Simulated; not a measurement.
# AuGd2Si4Al6H2Sm, PBE: a self-consistent calculation at fixed positions

Program: an electronic-structure code (development build), plane waves with its own PAW datasets. The cell is a stack of two films. It was generated, and needn't be a real material.

## Input

Lengths are in Å, energies in eV and positions fractional. Keys for the starting density, mixing and convergence are left out.

```yaml
crystal:
  lattice:
    - [3.923575, -0.02026, -0.010529]
    - [1.059519, -3.685376, -0.003182]
    - [-0.053868, 0.002147, 19.722428]
  atoms:
    - { symbol: Au, position: [0.251029, 0.583796, 0.09061] }
    - { symbol: Gd, position: [0.909755, 0.22223, 0.352064] }
    - { symbol: Gd, position: [0.931794, 0.234882, 0.703816] }
    - { symbol: Si, position: [0.252857, 0.586485, 0.444212] }
    - { symbol: Si, position: [0.60406, 0.901201, 0.607571] }
    - { symbol: Si, position: [0.586315, 0.908835, 0.261621] }
    - { symbol: Si, position: [0.25295, 0.601345, 0.792851] }
    - { symbol: Al, position: [0.587605, 0.917293, 0.479751] }
    - { symbol: Al, position: [0.259338, 0.570653, 0.576689] }
    - { symbol: Al, position: [0.597259, 0.880452, 0.136225] }
    - { symbol: Al, position: [0.913794, 0.232984, 0.047506] }
    - { symbol: Al, position: [0.250944, 0.583515, 0.22838] }
    - { symbol: Al, position: [0.58928, 0.904528, 0.831023] }
    - { symbol: H, position: [0.159696, 0.435907, 0.967884] }
    - { symbol: H, position: [0.678333, 0.941668, 0.968498] }
    - { symbol: Sm, position: [0.66523, 0.411379, 0.911975] }
kpoints:
  mp_grid: { grid: [5, 5, 1], shift: [0.5, 0.0, 0.5] }
magnetization:
  spin_polarized: false
scf:
  occupations: { method: fermi_dirac }
  lower_state_search: "off"
hamiltonian:
  pseudopotentials: { kind: paw }
  xc: pbe
basis:
  ecutwfc: 420
```

## Result

- Free energy: -45838.6662 eV per cell, -2864.9166 eV per atom (its zero depends on the PAW datasets)
- Energy extrapolated to zero smearing: -45837.4584 eV per cell
- Valence electrons: 107
- k-points at the start of the run: 13
- Spin: not polarised

Electrons near each atom are the smooth valence density's integral over a sphere (radii in Å: Au 1.40, Gd 1.40, Si 1.40, Al 1.40, H 0.66, Sm 1.40). The spheres may overlap, only waves up to 11 Å⁻¹ are summed, and the values aren't ionic charges.

| Atom | Electrons |
|---|---|
| Au 1 | 18.28 |
| Gd 2 | 15.93 |
| Gd 3 | 15.91 |
| Si 4 | 3.56 |
| Si 5 | 3.60 |
| Si 6 | 3.67 |
| Si 7 | 3.60 |
| Al 8 | 2.32 |
| Al 9 | 2.30 |
| Al 10 | 2.58 |
| Al 11 | 2.34 |
| Al 12 | 2.33 |
| Al 13 | 2.69 |
| H 14 | 0.63 |
| H 15 | 0.63 |
| Sm 16 | 14.02 |

Long-wave Fourier components of the smooth valence density, as its integral over the cell times exp(-iG·r), in electrons:

| h k l | d, Å | Re | Im |
|---|---|---|---|
| 0 0 1 | 19.722 | 10.6 | -0.10 |
| 0 0 2 | 9.861 | -4.11 | 1.86 |
| 0 0 3 | 6.574 | 17.3 | -16.3 |
| 0 0 4 | 4.931 | -20.3 | 0.52 |
| 0 0 5 | 3.944 | -30.3 | 9.76 |
| 1 0 0 | 3.765 | 11.3 | 5.71 |
| 1 0 -1 | 3.702 | -1.28 | -7.54 |
| 1 0 1 | 3.695 | -22.6 | -7.57 |
| 0 1 0 | 3.680 | -16.4 | -17.1 |
| 0 1 -1 | 3.618 | -26.3 | 9.12 |
| 0 1 1 | 3.617 | -9.97 | 9.49 |
| 1 0 -2 | 3.524 | 8.49 | -6.94 |
| 1 0 2 | 3.511 | -33.7 | -7.45 |
| 0 1 -2 | 3.448 | -25.3 | 9.34 |

This state isn't known to be the ground state.
